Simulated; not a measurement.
# Mn2F4, r2SCAN +U: a self-consistent calculation at fixed positions

Program: an electronic-structure code (development build), plane waves with its own PAW datasets. The cell is a known structure type with other elements put in, at an estimated volume. It was generated, and needn't be a real material.

## Input

Lengths are in Å, energies in eV and positions fractional. Keys for the starting density, mixing and convergence are left out.

```yaml
crystal:
  lattice:
    - [5.09183477, 0.0, 0.0]
    - [0.0, 5.09183477, 0.0]
    - [0.0, 0.0, 3.34712612]
  atoms:
    - { symbol: Mn, position: [0.0, 0.0, 0.0], spin: 5.0 }
    - { symbol: Mn, position: [0.5, 0.5, 0.5], spin: -5.0 }
    - { symbol: F, position: [0.304, 0.304, 0.0] }
    - { symbol: F, position: [0.696, 0.696, 0.0] }
    - { symbol: F, position: [0.804, 0.196, 0.5] }
    - { symbol: F, position: [0.196, 0.804, 0.5] }
kpoints:
  mp_grid: { grid: [4, 4, 5], shift: [0.0, 0.0, 0.0] }
magnetization:
  spin_polarized: true
scf:
  occupations: { method: gaussian, width: 0.0117 }
hamiltonian:
  pseudopotentials: { kind: paw }
  xc: r2scan
  hubbard:
    projectors: all-electron-ortho-atomic
    sites: [{ species: Mn, l: d, u_eff: 3.33 }]
basis:
  ecutwfc: 500
```

## Result

- Free energy: -11051.9058 eV per cell, -1841.9843 eV per atom (its zero depends on the PAW datasets)
- Energy extrapolated to zero smearing: -11051.9058 eV per cell
- Valence electrons: 58
- k-points at the start of the run: 21
- Spin: collinear
- Total spin moment of the cell: about 0.0 μB

Electrons near each atom are the smooth valence density's integral over a sphere (radii in Å: Mn 1.40, F 0.96). The spheres may overlap, only waves up to 11 Å⁻¹ are summed, and the values aren't ionic charges. The spin moments are the program's own, from other spheres that don't overlap.

| Atom | Electrons | Spin moment, μB |
|---|---|---|
| Mn 1 | 13.79 | 4.36 |
| Mn 2 | 13.79 | -4.36 |
| F 3 | 6.74 | -0.02 |
| F 4 | 6.74 | -0.02 |
| F 5 | 6.74 | 0.02 |
| F 6 | 6.74 | 0.02 |

Long-wave Fourier components of the smooth valence density, as its integral over the cell times exp(-iG·r), in electrons:

| h k l | d, Å | Re | Im |
|---|---|---|---|
| 1 1 0 | 3.600 | 25.0 | 0.00 |
| 1 -1 0 | 3.600 | 25.0 | 0.00 |
| 0 1 1 | 2.797 | 12.7 | 0.00 |
| 0 1 -1 | 2.797 | 12.7 | 0.00 |
| 1 0 1 | 2.797 | 12.7 | 0.00 |
| 1 0 -1 | 2.797 | 12.7 | 0.00 |
| 0 2 0 | 2.546 | 3.17 | 0.00 |
| 2 0 0 | 2.546 | 3.17 | 0.00 |
| 1 1 1 | 2.451 | -17.3 | 0.00 |
| 1 1 -1 | 2.451 | -17.3 | 0.00 |
| 1 -1 1 | 2.451 | 17.3 | 0.00 |
| 1 -1 -1 | 2.451 | 17.3 | 0.00 |
| 1 2 0 | 2.277 | 10.8 | 0.00 |
| 1 -2 0 | 2.277 | -10.8 | 0.00 |

This state isn't known to be the ground state.
